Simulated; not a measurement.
# Ba3Er4O9, PBE: a self-consistent calculation at fixed positions

Program: an electronic-structure code (development build), plane waves with its own PAW datasets. The cell is a slab in vacuum. It was generated, and needn't be a real material.

## Input

Lengths are in Å, energies in eV and positions fractional. Keys for the starting density, mixing and convergence are left out.

```yaml
crystal:
  lattice:
    - [6.304569, 0.0, 0.0]
    - [-3.434535, -8.49832, 0.0]
    - [0.0, 0.0, 15.257783]
  atoms:
    - { symbol: Ba, position: [0.031586, 0.983568, 0.025476] }
    - { symbol: Ba, position: [0.263012, 0.468428, 0.075646] }
    - { symbol: Ba, position: [0.819758, 0.642021, 0.231521] }
    - { symbol: Er, position: [0.621339, 0.229265, 0.183558] }
    - { symbol: Er, position: [0.247696, 0.458874, 0.314901] }
    - { symbol: Er, position: [0.082982, 0.131391, 0.273809] }
    - { symbol: Er, position: [0.448437, 0.839208, 0.119812] }
    - { symbol: O, position: [0.187577, 0.743579, 0.033747] }
    - { symbol: O, position: [0.67722, 0.71479, 0.072812] }
    - { symbol: O, position: [0.259408, 0.660319, 0.232583] }
    - { symbol: O, position: [0.367057, 0.338207, 0.226125] }
    - { symbol: O, position: [0.80575, 0.393828, 0.076688] }
    - { symbol: O, position: [0.876135, 0.323201, 0.282501] }
    - { symbol: O, position: [0.258947, 0.040457, 0.178625] }
    - { symbol: O, position: [0.644975, 0.069345, 0.037981] }
    - { symbol: O, position: [0.706937, 0.984012, 0.235224] }
kpoints:
  mp_grid: { grid: [3, 2, 1], shift: [0.5, 0.0, 0.0] }
magnetization:
  spin_polarized: false
scf:
  occupations: { method: fermi_dirac }
  lower_state_search: "off"
hamiltonian:
  pseudopotentials: { kind: paw }
  xc: pbe
basis:
  ecutwfc: 420
```

## Result

- Free energy: -71311.5578 eV per cell, -4456.9724 eV per atom (its zero depends on the PAW datasets)
- Energy extrapolated to zero smearing: -71310.3759 eV per cell
- Valence electrons: 172
- k-points at the start of the run: 4
- Spin: not polarised

Electrons near each atom are the smooth valence density's integral over a sphere (radii in Å: Ba 1.40, Er 1.40, O 0.95). The spheres may overlap, only waves up to 11 Å⁻¹ are summed, and the values aren't ionic charges.

| Atom | Electrons |
|---|---|
| Ba 1 | 7.34 |
| Ba 2 | 7.36 |
| Ba 3 | 7.32 |
| Er 4 | 20.10 |
| Er 5 | 20.34 |
| Er 6 | 20.17 |
| Er 7 | 20.16 |
| O 8 | 5.55 |
| O 9 | 5.54 |
| O 10 | 5.58 |
| O 11 | 5.73 |
| O 12 | 5.45 |
| O 13 | 5.61 |
| O 14 | 5.62 |
| O 15 | 5.43 |
| O 16 | 5.50 |

Long-wave Fourier components of the smooth valence density, as its integral over the cell times exp(-iG·r), in electrons:

| h k l | d, Å | Re | Im |
|---|---|---|---|
| 0 0 1 | 15.258 | 57.7 | -128 |
| 0 1 0 | 8.498 | 4.38 | -18.1 |
| 0 0 2 | 7.629 | -49.6 | -46.8 |
| 0 1 1 | 7.424 | -7.60 | 15.7 |
| 0 1 -1 | 7.424 | 41.8 | 13.3 |
| 1 -1 0 | 5.973 | -9.72 | 26.2 |
| 1 0 0 | 5.845 | -9.75 | -19.5 |
| 0 1 2 | 5.677 | 20.0 | 15.0 |
| 0 1 -2 | 5.677 | -7.22 | 54.0 |
| 1 -1 1 | 5.562 | 0.28 | -1.09 |
| 1 -1 -1 | 5.562 | -41.0 | -7.15 |
| 1 0 1 | 5.458 | -35.0 | 14.9 |
| 1 0 -1 | 5.458 | -1.30 | 0.80 |
| 0 0 3 | 5.086 | 3.49 | 14.9 |

This state isn't known to be the ground state.
